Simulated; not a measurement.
# NaNbH3, PBE: a self-consistent calculation at fixed positions

Program: an electronic-structure code (development build), plane waves with its own PAW datasets. The cell is a known structure type with other elements put in, then strained and with its atoms displaced. It was generated, and needn't be a real material.

## Input

Lengths are in Å, energies in eV and positions fractional. Keys for the starting density, mixing and convergence are left out.

```yaml
crystal:
  lattice:
    - [3.421869, -0.066163, 0.007721]
    - [-0.066163, 3.418128, -0.046985]
    - [0.007721, -0.046985, 3.406894]
  atoms:
    - { symbol: Na, position: [0.492081, 0.458269, 0.47398] }
    - { symbol: Nb, position: [0.9956, 0.011833, 0.999334] }
    - { symbol: H, position: [0.001358, 0.001979, 0.499467] }
    - { symbol: H, position: [0.503517, 0.010181, 0.007333] }
    - { symbol: H, position: [0.984489, 0.487387, 0.017739] }
kpoints:
  mp_grid: { grid: [5, 5, 5], shift: [0.0, 0.0, 0.5] }
magnetization:
  spin_polarized: false
scf:
  occupations: { method: fermi_dirac }
  lower_state_search: "off"
hamiltonian:
  pseudopotentials: { kind: paw }
  xc: pbe
basis:
  ecutwfc: 420
```

## Result

- Free energy: -6084.0018 eV per cell, -1216.8004 eV per atom (its zero depends on the PAW datasets)
- Energy extrapolated to zero smearing: -6083.9673 eV per cell
- Valence electrons: 25
- k-points at the start of the run: 63
- Spin: not polarised

Electrons near each atom are the smooth valence density's integral over a sphere (radii in Å: Na 1.40, Nb 1.40, H 0.66). The spheres may overlap, only waves up to 11 Å⁻¹ are summed, and the values aren't ionic charges.

| Atom | Electrons |
|---|---|
| Na 1 | 8.72 |
| Nb 2 | 12.00 |
| H 3 | 0.85 |
| H 4 | 0.84 |
| H 5 | 0.85 |

Long-wave Fourier components of the smooth valence density, as its integral over the cell times exp(-iG·r), in electrons:

| h k l | d, Å | Re | Im |
|---|---|---|---|
| 1 0 0 | 3.420 | 1.52 | -0.04 |
| 0 1 0 | 3.415 | 1.73 | -2.53 |
| 0 0 1 | 3.406 | 1.57 | -1.24 |
| 1 -1 0 | 2.465 | 10.5 | -0.76 |
| 0 1 -1 | 2.445 | 10.6 | 0.06 |
| 1 0 1 | 2.418 | 10.4 | 1.47 |
| 1 0 -1 | 2.409 | 10.4 | -0.43 |
| 0 1 1 | 2.379 | 9.79 | 2.05 |
| 1 1 0 | 2.371 | 10.0 | 1.51 |
| 1 -1 1 | 2.018 | -3.06 | 0.71 |
| 1 -1 -1 | 1.976 | -2.72 | 2.18 |
| 1 1 -1 | 1.961 | -3.00 | -1.06 |
| 1 1 1 | 1.931 | -2.52 | -2.46 |
| 2 0 0 | 1.710 | 8.51 | 0.65 |

This state isn't known to be the ground state.
